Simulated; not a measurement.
# Ni4Ba2Cd8, PBE: a self-consistent calculation at fixed positions

Program: an electronic-structure code (development build), plane waves with its own PAW datasets. The cell is a known structure type with other elements put in, at an estimated volume. It was generated, and needn't be a real material.

## Input

Lengths are in Å, energies in eV and positions fractional. Keys for the starting density, mixing and convergence are left out.

```yaml
crystal:
  lattice:
    - [8.223753, 0.0, 0.0]
    - [0.0, 8.223753, 0.0]
    - [0.0, 0.0, 4.383434]
  atoms:
    - { symbol: Ni, position: [0.27762, 0.27762, 0.0] }
    - { symbol: Ni, position: [0.22238, 0.77762, 0.5] }
    - { symbol: Ni, position: [0.72238, 0.72238, 0.0] }
    - { symbol: Ni, position: [0.77762, 0.22238, 0.5] }
    - { symbol: Ba, position: [0.0, 0.0, 0.0] }
    - { symbol: Ba, position: [0.5, 0.5, 0.5] }
    - { symbol: Cd, position: [0.84349, 0.4097, 0.0] }
    - { symbol: Cd, position: [0.0903, 0.34349, 0.5] }
    - { symbol: Cd, position: [0.15651, 0.5903, 0.0] }
    - { symbol: Cd, position: [0.9097, 0.65651, 0.5] }
    - { symbol: Cd, position: [0.34349, 0.0903, 0.5] }
    - { symbol: Cd, position: [0.5903, 0.15651, 0.0] }
    - { symbol: Cd, position: [0.65651, 0.9097, 0.5] }
    - { symbol: Cd, position: [0.4097, 0.84349, 0.0] }
kpoints:
  mp_grid: { grid: [3, 3, 4], shift: [0.0, 0.0, 0.0] }
magnetization:
  spin_polarized: false
scf:
  occupations: { method: fermi_dirac }
  lower_state_search: "off"
hamiltonian:
  pseudopotentials: { kind: paw }
  xc: pbe
basis:
  ecutwfc: 420
```

## Result

- Free energy: -101295.2416 eV per cell, -7235.3744 eV per atom (its zero depends on the PAW datasets)
- Energy extrapolated to zero smearing: -101295.1525 eV per cell
- Valence electrons: 252
- k-points at the start of the run: 9
- Spin: not polarised

Electrons near each atom are the smooth valence density's integral over a sphere (radii in Å: Ni 1.38, Ba 1.40, Cd 1.40). The spheres may overlap, only waves up to 11 Å⁻¹ are summed, and the values aren't ionic charges.

| Atom | Electrons |
|---|---|
| Ni 1 | 17.44 |
| Ni 2 | 17.44 |
| Ni 3 | 17.44 |
| Ni 4 | 17.44 |
| Ba 5 | 7.40 |
| Ba 6 | 7.40 |
| Cd 7 | 18.83 |
| Cd 8 | 18.83 |
| Cd 9 | 18.83 |
| Cd 10 | 18.83 |
| Cd 11 | 18.83 |
| Cd 12 | 18.83 |
| Cd 13 | 18.83 |
| Cd 14 | 18.83 |

Long-wave Fourier components of the smooth valence density, as its integral over the cell times exp(-iG·r), in electrons:

| h k l | d, Å | Re | Im |
|---|---|---|---|
| 1 1 0 | 5.815 | -50.0 | 0.00 |
| 1 -1 0 | 5.815 | -50.0 | 0.00 |
| 0 2 0 | 4.112 | -45.0 | 0.00 |
| 2 0 0 | 4.112 | -45.0 | 0.00 |
| 0 1 1 | 3.868 | -18.4 | 0.00 |
| 0 1 -1 | 3.868 | -18.4 | 0.00 |
| 1 0 1 | 3.868 | -18.4 | 0.00 |
| 1 0 -1 | 3.868 | -18.4 | 0.00 |
| 1 2 0 | 3.678 | 4.30 | 0.00 |
| 1 -2 0 | 3.678 | -4.30 | 0.00 |
| 2 1 0 | 3.678 | 4.30 | 0.00 |
| 2 -1 0 | 3.678 | -4.30 | 0.00 |
| 1 1 1 | 3.500 | -3.76 | 0.00 |
| 1 1 -1 | 3.500 | -3.76 | 0.00 |

This state isn't known to be the ground state.
